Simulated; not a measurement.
# W2F2Au2, PBE: a self-consistent calculation at fixed positions

Program: an electronic-structure code (development build), plane waves with its own PAW datasets. The cell is a known structure type with other elements put in, at an estimated volume. It was generated, and needn't be a real material.

## Input

Lengths are in Å, energies in eV and positions fractional. Keys for the starting density, mixing and convergence are left out.

```yaml
crystal:
  lattice:
    - [2.005374, 3.473409, 0.0]
    - [-2.005374, 3.473409, 0.0]
    - [0.0, 0.0, 6.378953]
  atoms:
    - { symbol: W, position: [0.6667, 0.6666, 0.47249] }
    - { symbol: W, position: [0.3334, 0.3333, 0.97249] }
    - { symbol: F, position: [0.0, 0.0, 0.2498] }
    - { symbol: F, position: [0.0, 0.0, 0.7498] }
    - { symbol: Au, position: [0.6667, 0.6666, 0.07] }
    - { symbol: Au, position: [0.3334, 0.3333, 0.57] }
kpoints:
  mp_grid: { grid: [5, 5, 3], shift: [0.0, 0.0, 0.0] }
magnetization:
  spin_polarized: false
scf:
  occupations: { method: cold, width: 0.0268 }
  lower_state_search: "off"
hamiltonian:
  pseudopotentials: { kind: paw }
  xc: pbe
basis:
  ecutwfc: 420
```

## Result

- Free energy: -48673.4291 eV per cell, -8112.2382 eV per atom (its zero depends on the PAW datasets)
- Energy extrapolated to zero smearing: -48673.4288 eV per cell
- Valence electrons: 80
- k-points at the start of the run: 24
- Spin: not polarised

Electrons near each atom are the smooth valence density's integral over a sphere (radii in Å: W 1.40, F 0.96, Au 1.40). The spheres may overlap, only waves up to 11 Å⁻¹ are summed, and the values aren't ionic charges.

| Atom | Electrons |
|---|---|
| W 1 | 12.64 |
| W 2 | 12.64 |
| F 3 | 6.63 |
| F 4 | 6.63 |
| Au 5 | 18.42 |
| Au 6 | 18.42 |

Long-wave Fourier components of the smooth valence density, as its integral over the cell times exp(-iG·r), in electrons:

| h k l | d, Å | Re | Im |
|---|---|---|---|
| 0 1 0 | 3.473 | -9.91 | -0.01 |
| 1 0 0 | 3.473 | -9.91 | 0.01 |
| 1 1 0 | 3.473 | -9.89 | 0.00 |
| 0 0 2 | 3.189 | 19.1 | -13.6 |
| 0 1 1 | 3.050 | 10.9 | 5.83 |
| 0 1 -1 | 3.050 | -10.9 | 5.82 |
| 1 0 1 | 3.050 | 10.9 | 5.82 |
| 1 0 -1 | 3.050 | -10.9 | 5.83 |
| 1 1 1 | 3.050 | -10.9 | -5.83 |
| 1 1 -1 | 3.050 | 10.9 | -5.83 |
| 0 1 2 | 2.349 | -20.0 | 5.02 |
| 0 1 -2 | 2.349 | -19.9 | -5.02 |
| 1 0 2 | 2.349 | -19.9 | 5.02 |
| 1 0 -2 | 2.349 | -20.0 | -5.02 |

This state isn't known to be the ground state.
